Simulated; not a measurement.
# Re2Fe2F4O4, r2SCAN with spin-orbit coupling: a self-consistent calculation at fixed positions

Program: an electronic-structure code (development build), plane waves with its own PAW datasets. The cell is a known structure type with other elements put in, at an estimated volume. It was generated, and needn't be a real material.

## Input

Lengths are in Å, energies in eV and positions fractional. Keys for the starting density, mixing and convergence are left out.

```yaml
crystal:
  lattice:
    - [0.0, 4.615423, 0.0]
    - [5.54209, -2.307712, 0.0]
    - [1.229077, 0.0, -4.967602]
  atoms:
    - { symbol: Re, position: [0.18497, 0.0, 0.75] }
    - { symbol: Re, position: [0.81503, 0.0, 0.25] }
    - { symbol: Fe, position: [0.5, 0.5, 0.0] }
    - { symbol: Fe, position: [0.0, 0.5, 0.5] }
    - { symbol: F, position: [0.7438, 0.3928, 0.8171] }
    - { symbol: F, position: [0.351, 0.6072, 0.6829] }
    - { symbol: F, position: [0.2562, 0.6072, 0.1829] }
    - { symbol: F, position: [0.649, 0.3928, 0.3171] }
    - { symbol: O, position: [0.1858, 0.1958, 0.0325] }
    - { symbol: O, position: [0.99, 0.8042, 0.4675] }
    - { symbol: O, position: [0.8142, 0.8042, 0.9675] }
    - { symbol: O, position: [0.01, 0.1958, 0.5325] }
kpoints:
  mp_grid: { grid: [4, 4, 4], shift: [0.0, 0.0, 0.5] }
magnetization:
  noncollinear: true
  spin_orbit: true
scf:
  occupations: { method: fermi_dirac }
hamiltonian:
  pseudopotentials: { kind: paw_fr }
  xc: r2scan
basis:
  ecutwfc: 500
```

## Result

- Free energy: -36187.4509 eV per cell, -3015.6209 eV per atom (its zero depends on the PAW datasets)
- Energy extrapolated to zero smearing: -36187.3295 eV per cell
- Valence electrons: 114
- k-points at the start of the run: 64 (the crystal's symmetry wasn't imposed)
- Spin: spinor wavefunctions, with every site's spin moment under 0.01 μB

Electrons near each atom are the smooth valence density's integral over a sphere (radii in Å: Re 1.40, Fe 1.40, F 0.96, O 0.95). The spheres may overlap, only waves up to 11 Å⁻¹ are summed, and the values aren't ionic charges.

| Atom | Electrons |
|---|---|
| Re 1 | 14.13 |
| Re 2 | 14.13 |
| Fe 3 | 17.66 |
| Fe 4 | 17.66 |
| F 5 | 6.82 |
| F 6 | 6.82 |
| F 7 | 6.82 |
| F 8 | 6.82 |
| O 9 | 5.88 |
| O 10 | 5.88 |
| O 11 | 5.88 |
| O 12 | 5.88 |

Long-wave Fourier components of the smooth valence density, as its integral over the cell times exp(-iG·r), in electrons:

| h k l | d, Å | Re | Im |
|---|---|---|---|
| 0 1 0 | 5.380 | -17.1 | 0.00 |
| 1 -1 0 | 4.242 | 15.2 | 0.00 |
| 1 0 0 | 4.242 | 15.2 | 0.00 |
| 1 -1 -1 | 3.388 | 14.2 | 0.00 |
| 1 0 1 | 3.388 | -14.2 | 0.00 |
| 1 -1 1 | 3.085 | 37.6 | 0.00 |
| 1 0 -1 | 3.085 | -37.6 | 0.00 |
| 1 -2 0 | 2.832 | 19.3 | 0.00 |
| 1 1 0 | 2.832 | 19.3 | 0.00 |
| 0 2 0 | 2.690 | 27.6 | 0.00 |
| 1 -2 -1 | 2.689 | -30.1 | 0.00 |
| 1 1 1 | 2.689 | 30.1 | 0.00 |
| 0 1 2 | 2.495 | -15.1 | 0.00 |
| 0 0 2 | 2.484 | 8.34 | 0.00 |

This state isn't known to be the ground state.
